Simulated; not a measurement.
# N2Ca3B, PBE: a self-consistent calculation at fixed positions

Program: an electronic-structure code (development build), plane waves with its own PAW datasets. The cell is a crystal's, with a point defect. It was generated, and needn't be a real material.

## Input

Lengths are in Å, energies in eV and positions fractional. Keys for the starting density, mixing and convergence are left out.

```yaml
crystal:
  lattice:
    - [3.481561, 0.046455, -0.007565]
    - [0.046455, 3.547861, 0.027418]
    - [-0.017506, 0.063448, 8.319328]
  atoms:
    - { symbol: "N", position: [0.990097, 0.979654, 0.668833] }
    - { symbol: Ca, position: [0.482994, 0.498419, 0.282496] }
    - { symbol: Ca, position: [0.497995, 0.495118, 0.717573] }
    - { symbol: "N", position: [0.502381, 0.490114, 0.996461] }
    - { symbol: Ca, position: [0.994913, 0.010876, 0.007821] }
    - { symbol: B, position: [0.984643, 0.993048, 0.502552] }
kpoints:
  mp_grid: { grid: [5, 5, 2], shift: [0.5, 0.5, 0.0] }
magnetization:
  spin_polarized: false
scf:
  occupations: { method: fermi_dirac }
  lower_state_search: "off"
hamiltonian:
  pseudopotentials: { kind: paw }
  xc: pbe
total_charge: 1
basis:
  ecutwfc: 420
```

## Result

- Free energy: -6386.2266 eV per cell, -1064.3711 eV per atom (its zero depends on the PAW datasets)
- Energy extrapolated to zero smearing: -6386.2012 eV per cell
- Valence electrons: 42
- k-points at the start of the run: 26
- Spin: not polarised

Electrons near each atom are the smooth valence density's integral over a sphere (radii in Å: N 1.02, Ca 1.40, B 1.15). The spheres may overlap, only waves up to 11 Å⁻¹ are summed, and the values aren't ionic charges.

| Atom | Electrons |
|---|---|
| N 1 | 4.96 |
| Ca 2 | 8.42 |
| Ca 3 | 8.53 |
| N 4 | 4.66 |
| Ca 5 | 8.54 |
| B 6 | 3.15 |

Long-wave Fourier components of the smooth valence density, as its integral over the cell times exp(-iG·r), in electrons:

| h k l | d, Å | Re | Im |
|---|---|---|---|
| 0 0 1 | 8.319 | 5.28 | 3.99 |
| 0 0 2 | 4.159 | -1.65 | -4.13 |
| 0 1 0 | 3.547 | -4.83 | -0.37 |
| 1 0 0 | 3.481 | -4.74 | -0.08 |
| 0 1 1 | 3.281 | 1.00 | 1.91 |
| 0 1 -1 | 3.244 | 1.64 | -3.67 |
| 1 0 -1 | 3.216 | 2.05 | -2.61 |
| 1 0 1 | 3.206 | 0.59 | 2.87 |
| 0 0 3 | 2.773 | 16.9 | -0.90 |
| 0 1 2 | 2.720 | 11.2 | -3.75 |
| 0 1 -2 | 2.678 | 10.5 | 2.66 |
| 1 0 -2 | 2.675 | 10.4 | 3.93 |
| 1 0 2 | 2.663 | 11.1 | -2.40 |
| 1 1 0 | 2.518 | 21.1 | 1.44 |

This state isn't known to be the ground state.
